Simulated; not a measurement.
# WSb3, a composed functional: a self-consistent calculation at fixed positions

Program: an electronic-structure code (development build), plane waves with its own PAW datasets. The cell is a known structure type with other elements put in, at an estimated volume. It was generated, and needn't be a real material.

## Input

Lengths are in Å, energies in eV and positions fractional. Keys for the starting density, mixing and convergence are left out.

```yaml
crystal:
  lattice:
    - [4.664175, 0.0, 0.0]
    - [0.0, 4.664175, 0.0]
    - [0.0, 0.0, 4.664175]
  atoms:
    - { symbol: W, position: [0.0, 0.0, 0.0], spin: 1.0 }
    - { symbol: Sb, position: [0.0, 0.5, 0.5] }
    - { symbol: Sb, position: [0.5, 0.0, 0.5] }
    - { symbol: Sb, position: [0.5, 0.5, 0.0] }
kpoints:
  mp_grid: { grid: [4, 4, 4], shift: [0, 0, 0] }
magnetization:
  spin_polarized: true
scf:
  occupations: { method: gaussian, width: 0.273 }
hamiltonian:
  pseudopotentials: { kind: paw }
  xc: { preset: r2scan0, exx: 0.288 }
basis:
  ecutwfc: 500
```

## Result

- Free energy: -29885.1071 eV per cell, -7471.2768 eV per atom (its zero depends on the PAW datasets)
- Energy extrapolated to zero smearing: -29885.0994 eV per cell
- Valence electrons: 59
- k-points at the start of the run: 10
- Spin: collinear
- Total spin moment of the cell: about 3.7 μB

Electrons near each atom are the smooth valence density's integral over a sphere (radii in Å: W 1.40, Sb 1.40). The spheres may overlap, only waves up to 11 Å⁻¹ are summed, and the values aren't ionic charges. The spin moments are the program's own, from other spheres that don't overlap.

| Atom | Electrons | Spin moment, μB |
|---|---|---|
| W 1 | 11.99 | 3.38 |
| Sb 2 | 12.95 | -0.10 |
| Sb 3 | 12.95 | -0.10 |
| Sb 4 | 12.95 | -0.10 |

Long-wave Fourier components of the smooth valence density, as its integral over the cell times exp(-iG·r), in electrons:

| h k l | d, Å | Re | Im |
|---|---|---|---|
| 0 0 1 | 4.664 | -1.18 | 0.00 |
| 0 1 0 | 4.664 | -1.18 | 0.00 |
| 1 0 0 | 4.664 | -1.18 | 0.00 |
| 0 1 1 | 3.298 | -1.48 | 0.00 |
| 0 1 -1 | 3.298 | -1.48 | 0.00 |
| 1 0 1 | 3.298 | -1.48 | 0.00 |
| 1 0 -1 | 3.298 | -1.48 | 0.00 |
| 1 1 0 | 3.298 | -1.48 | 0.00 |
| 1 -1 0 | 3.298 | -1.48 | 0.00 |
| 1 1 1 | 2.693 | 30.4 | 0.00 |
| 1 1 -1 | 2.693 | 30.4 | 0.00 |
| 1 -1 1 | 2.693 | 30.4 | 0.00 |
| 1 -1 -1 | 2.693 | 30.4 | 0.00 |
| 0 0 2 | 2.332 | 26.0 | 0.00 |

This state isn't known to be the ground state.
